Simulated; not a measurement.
# F2, PBE: a self-consistent calculation at fixed positions

Program: an electronic-structure code (development build), plane waves with its own PAW datasets. The system is an isolated atom, molecule or cluster in a periodic box.

## Input

Lengths are in Å, energies in eV and positions fractional. Keys for the starting density, mixing and convergence are left out.

```yaml
crystal:
  lattice:
    - [9.804069, 0.0, 0.0]
    - [0.0, 10.042059, 0.0]
    - [0.0, 0.0, 10.268766]
  atoms:
    - { symbol: F, position: [0.277319, 0.221821, 0.014749] }
    - { symbol: F, position: [0.258812, 0.187751, 0.864896] }
kpoints:
  mp_grid: { grid: [1, 1, 1], shift: [0.0, 0.0, 0.0] }
magnetization:
  spin_polarized: false
scf:
  occupations: { method: fermi_dirac }
  lower_state_search: "off"
hamiltonian:
  pseudopotentials: { kind: paw }
  xc: pbe
basis:
  ecutwfc: 420
```

## Result

- Free energy: -1610.8159 eV per cell, -805.4080 eV per atom (its zero depends on the PAW datasets)
- Energy extrapolated to zero smearing: -1610.8157 eV per cell
- Valence electrons: 14
- k-points at the start of the run: 1
- Spin: not polarised

Electrons near each atom are the smooth valence density's integral over a sphere (radii in Å: F 0.96). The spheres may overlap, only waves up to 11 Å⁻¹ are summed, and the values aren't ionic charges.

| Atom | Electrons |
|---|---|
| F 1 | 6.39 |
| F 2 | 6.39 |

Long-wave Fourier components of the smooth valence density, as its integral over the cell times exp(-iG·r), in electrons:

| h k l | d, Å | Re | Im |
|---|---|---|---|
| 0 0 1 | 10.269 | 11.3 | 4.50 |
| 0 1 0 | 10.042 | 3.79 | -13.0 |
| 1 0 0 | 9.804 | -1.54 | -13.5 |
| 0 1 1 | 7.180 | 6.86 | -8.79 |
| 0 1 -1 | 7.180 | -1.16 | -12.4 |
| 1 0 1 | 7.091 | 3.00 | -11.1 |
| 1 0 -1 | 7.091 | -5.74 | -10.7 |
| 1 1 0 | 7.015 | -12.8 | -2.21 |
| 1 -1 0 | 7.015 | 12.2 | -5.11 |
| 1 1 1 | 5.793 | -8.88 | -5.43 |
| 1 1 -1 | 5.793 | -12.0 | 2.53 |
| 1 -1 1 | 5.793 | 11.8 | -0.23 |
| 1 -1 -1 | 5.793 | 8.00 | -7.85 |
| 0 0 2 | 5.134 | 5.45 | 5.14 |

This state isn't known to be the ground state.
